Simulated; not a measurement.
# Sb3Ag2Ce2, PBE: a self-consistent calculation at fixed positions

Program: an electronic-structure code (development build), plane waves with its own PAW datasets. The cell is a crystal's, with a point defect. It was generated, and needn't be a real material.

## Input

Lengths are in Å, energies in eV and positions fractional. Keys for the starting density, mixing and convergence are left out.

```yaml
crystal:
  lattice:
    - [4.292198, 0.006278, -0.005299]
    - [0.006278, 4.295503, -0.001847]
    - [-0.013018, -0.004538, 10.540693]
  atoms:
    - { symbol: Sb, position: [0.778762, 0.281066, 0.998729] }
    - { symbol: Sb, position: [0.285621, 0.742143, 0.98165] }
    - { symbol: Ag, position: [0.740009, 0.20735, 0.491997] }
    - { symbol: Ag, position: [0.27011, 0.731257, 0.494042] }
    - { symbol: Sb, position: [0.25952, 0.308008, 0.674998] }
    - { symbol: Ce, position: [0.29924, 0.263732, 0.193286] }
    - { symbol: Ce, position: [0.748348, 0.783607, 0.754823] }
kpoints:
  mp_grid: { grid: [4, 4, 2], shift: [0.5, 0.0, 0.0] }
magnetization:
  spin_polarized: false
scf:
  occupations: { method: fermi_dirac }
  lower_state_search: "off"
hamiltonian:
  pseudopotentials: { kind: paw }
  xc: pbe
basis:
  ecutwfc: 420
```

## Result

- Free energy: -47787.6948 eV per cell, -6826.8135 eV per atom (its zero depends on the PAW datasets)
- Energy extrapolated to zero smearing: -47787.4285 eV per cell
- Valence electrons: 107
- k-points at the start of the run: 16
- Spin: not polarised

Electrons near each atom are the smooth valence density's integral over a sphere (radii in Å: Sb 1.40, Ag 1.40, Ce 1.40). The spheres may overlap, only waves up to 11 Å⁻¹ are summed, and the values aren't ionic charges.

| Atom | Electrons |
|---|---|
| Sb 1 | 13.29 |
| Sb 2 | 13.27 |
| Ag 3 | 17.98 |
| Ag 4 | 18.02 |
| Sb 5 | 13.28 |
| Ce 6 | 9.37 |
| Ce 7 | 9.38 |

Long-wave Fourier components of the smooth valence density, as its integral over the cell times exp(-iG·r), in electrons:

| h k l | d, Å | Re | Im |
|---|---|---|---|
| 0 0 1 | 10.541 | -10.5 | 13.6 |
| 0 0 2 | 5.270 | 35.1 | -9.12 |
| 0 1 0 | 4.295 | -3.62 | -10.0 |
| 1 0 0 | 4.292 | -6.35 | -10.7 |
| 0 1 -1 | 3.979 | 1.76 | 3.78 |
| 1 0 -1 | 3.979 | 3.54 | 1.79 |
| 0 1 1 | 3.977 | -8.23 | 0.32 |
| 1 0 1 | 3.972 | 0.33 | 3.97 |
| 0 0 3 | 3.514 | -4.05 | -4.99 |
| 1 0 -2 | 3.332 | 8.68 | 3.62 |
| 0 1 -2 | 3.331 | 13.9 | 1.08 |
| 0 1 2 | 3.328 | -12.1 | 7.70 |
| 1 0 2 | 3.324 | -11.2 | 5.38 |
| 1 1 0 | 3.041 | 25.0 | 5.59 |

This state isn't known to be the ground state.
